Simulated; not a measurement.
# Li2Nb2P6, HSE06: a self-consistent calculation at fixed positions

Program: an electronic-structure code (development build), plane waves with its own PAW datasets. The cell is a known structure type with other elements put in, then strained and with its atoms displaced. It was generated, and needn't be a real material.

## Input

Lengths are in Å, energies in eV and positions fractional. Keys for the starting density, mixing and convergence are left out.

```yaml
crystal:
  lattice:
    - [3.117803, 5.397687, -0.254008]
    - [-3.125349, 5.402043, -0.042623]
    - [-0.183569, -3.750667, 5.501302]
  atoms:
    - { symbol: Li, position: [0.336739, 0.289063, 0.896463] }
    - { symbol: Li, position: [0.778292, 0.74039, 0.3188] }
    - { symbol: Nb, position: [0.011347, 0.018235, 0.045126] }
    - { symbol: Nb, position: [0.505639, 0.515498, 0.529934] }
    - { symbol: P, position: [0.168124, 0.324284, 0.253167] }
    - { symbol: P, position: [0.767342, 0.145958, 0.266474] }
    - { symbol: P, position: [0.370032, 0.723647, 0.229488] }
    - { symbol: P, position: [0.271981, 0.859721, 0.796967] }
    - { symbol: P, position: [0.904858, 0.615273, 0.728151] }
    - { symbol: P, position: [0.649588, 0.258804, 0.723056] }
kpoints:
  mp_grid: { grid: [2, 2, 2], shift: [0, 0, 0] }
magnetization:
  spin_polarized: false
scf:
  occupations: { method: fermi_dirac, width: 0.0122 }
hamiltonian:
  pseudopotentials: { kind: paw }
  xc: hse06
basis:
  ecutwfc: 420
```

## Result

The hybrid ran on the mesh above. Its free energy and density were then corrected to a 4×4×4 mesh, by adding the change that a PBE run showed between the two meshes.

- Free energy: -14051.3424 eV per cell, -1405.1342 eV per atom (its zero depends on the PAW datasets)
- Valence electrons: 62
- k-points at the start of the run: 8
- Spin: not polarised

Electrons near each atom are the smooth valence density's integral over a sphere (radii in Å: Li 1.40, Nb 1.40, P 1.39). The spheres may overlap, only waves up to 11 Å⁻¹ are summed, and the values aren't ionic charges.

| Atom | Electrons |
|---|---|
| Li 1 | 2.80 |
| Li 2 | 2.72 |
| Nb 3 | 12.14 |
| Nb 4 | 12.05 |
| P 5 | 4.92 |
| P 6 | 4.53 |
| P 7 | 4.70 |
| P 8 | 4.38 |
| P 9 | 4.47 |
| P 10 | 4.81 |

Long-wave Fourier components of the smooth valence density, as its integral over the cell times exp(-iG·r), in electrons:

| h k l | d, Å | Re | Im |
|---|---|---|---|
| 0 0 1 | 5.387 | 0.67 | -1.94 |
| 1 1 -1 | 5.204 | 1.38 | -0.31 |
| 0 1 0 | 5.176 | -1.38 | -1.09 |
| 1 0 0 | 4.982 | -0.76 | -0.84 |
| 1 0 -1 | 4.673 | 17.5 | -0.64 |
| 0 1 -1 | 4.429 | 19.1 | 2.33 |
| 1 1 0 | 4.375 | 18.5 | -1.67 |
| 1 1 -2 | 3.323 | 13.7 | 7.31 |
| 0 1 1 | 3.286 | 14.8 | -6.91 |
| 1 2 -1 | 3.120 | 12.1 | 0.22 |
| 1 -1 0 | 3.116 | 12.8 | 0.08 |
| 2 1 -1 | 3.109 | 13.5 | 0.42 |
| 1 0 1 | 3.105 | 12.9 | -7.89 |
| 1 0 -2 | 2.884 | -2.08 | 0.04 |

This state isn't known to be the ground state.
